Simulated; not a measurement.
# ReBr6K2, PBE: a self-consistent calculation at fixed positions

Program: an electronic-structure code (development build), plane waves with its own PAW datasets. The cell matches entry 4124686 of the Crystallography Open Database, at 1.038 times its volume per atom.

## Input

Lengths are in Å, energies in eV and positions fractional. Keys for the starting density, mixing and convergence are left out.

```yaml
crystal:
  lattice:
    - [0.0, 5.28861, 5.28861]
    - [5.28861, 0.0, 5.28861]
    - [5.28861, 5.28861, 0.0]
  atoms:
    - { symbol: Re, position: [0.0, 0.0, 0.0] }
    - { symbol: Br, position: [0.761, 0.239, 0.239] }
    - { symbol: Br, position: [0.239, 0.761, 0.239] }
    - { symbol: Br, position: [0.239, 0.761, 0.761] }
    - { symbol: Br, position: [0.761, 0.239, 0.761] }
    - { symbol: Br, position: [0.239, 0.239, 0.761] }
    - { symbol: Br, position: [0.761, 0.761, 0.239] }
    - { symbol: K, position: [0.25, 0.25, 0.25] }
    - { symbol: K, position: [0.75, 0.75, 0.75] }
kpoints:
  mp_grid: { grid: [3, 3, 3], shift: [0.0, 0.0, 0.0] }
magnetization:
  spin_polarized: false
scf:
  occupations: { method: fermi_dirac }
  lower_state_search: "off"
hamiltonian:
  pseudopotentials: { kind: paw }
  xc: pbe
basis:
  ecutwfc: 420
```

## Result

- Free energy: -30651.0257 eV per cell, -3405.6695 eV per atom (its zero depends on the PAW datasets)
- Energy extrapolated to zero smearing: -30650.8749 eV per cell
- Valence electrons: 75
- k-points at the start of the run: 4
- Spin: not polarised

Electrons near each atom are the smooth valence density's integral over a sphere (radii in Å: Re 1.40, Br 1.40, K 1.40). The spheres may overlap, only waves up to 11 Å⁻¹ are summed, and the values aren't ionic charges.

| Atom | Electrons |
|---|---|
| Re 1 | 13.46 |
| Br 2 | 6.10 |
| Br 3 | 6.10 |
| Br 4 | 6.10 |
| Br 5 | 6.10 |
| Br 6 | 6.10 |
| Br 7 | 6.10 |
| K 8 | 7.78 |
| K 9 | 7.78 |

Long-wave Fourier components of the smooth valence density, as its integral over the cell times exp(-iG·r), in electrons:

| h k l | d, Å | Re | Im |
|---|---|---|---|
| 0 0 1 | 6.107 | 15.0 | 0.00 |
| 0 1 0 | 6.107 | 15.0 | 0.00 |
| 1 0 0 | 6.107 | 15.0 | 0.00 |
| 1 1 1 | 6.107 | 15.0 | 0.00 |
| 0 1 1 | 5.289 | 8.55 | 0.00 |
| 1 0 1 | 5.289 | 8.55 | 0.00 |
| 1 1 0 | 5.289 | 8.55 | 0.00 |
| 0 1 -1 | 3.740 | 13.8 | 0.00 |
| 1 0 -1 | 3.740 | 13.8 | 0.00 |
| 1 1 2 | 3.740 | 13.8 | 0.00 |
| 1 2 1 | 3.740 | 13.8 | 0.00 |
| 1 -1 0 | 3.740 | 13.8 | 0.00 |
| 2 1 1 | 3.740 | 13.8 | 0.00 |
| 0 1 2 | 3.189 | 8.20 | 0.00 |

This state isn't known to be the ground state.
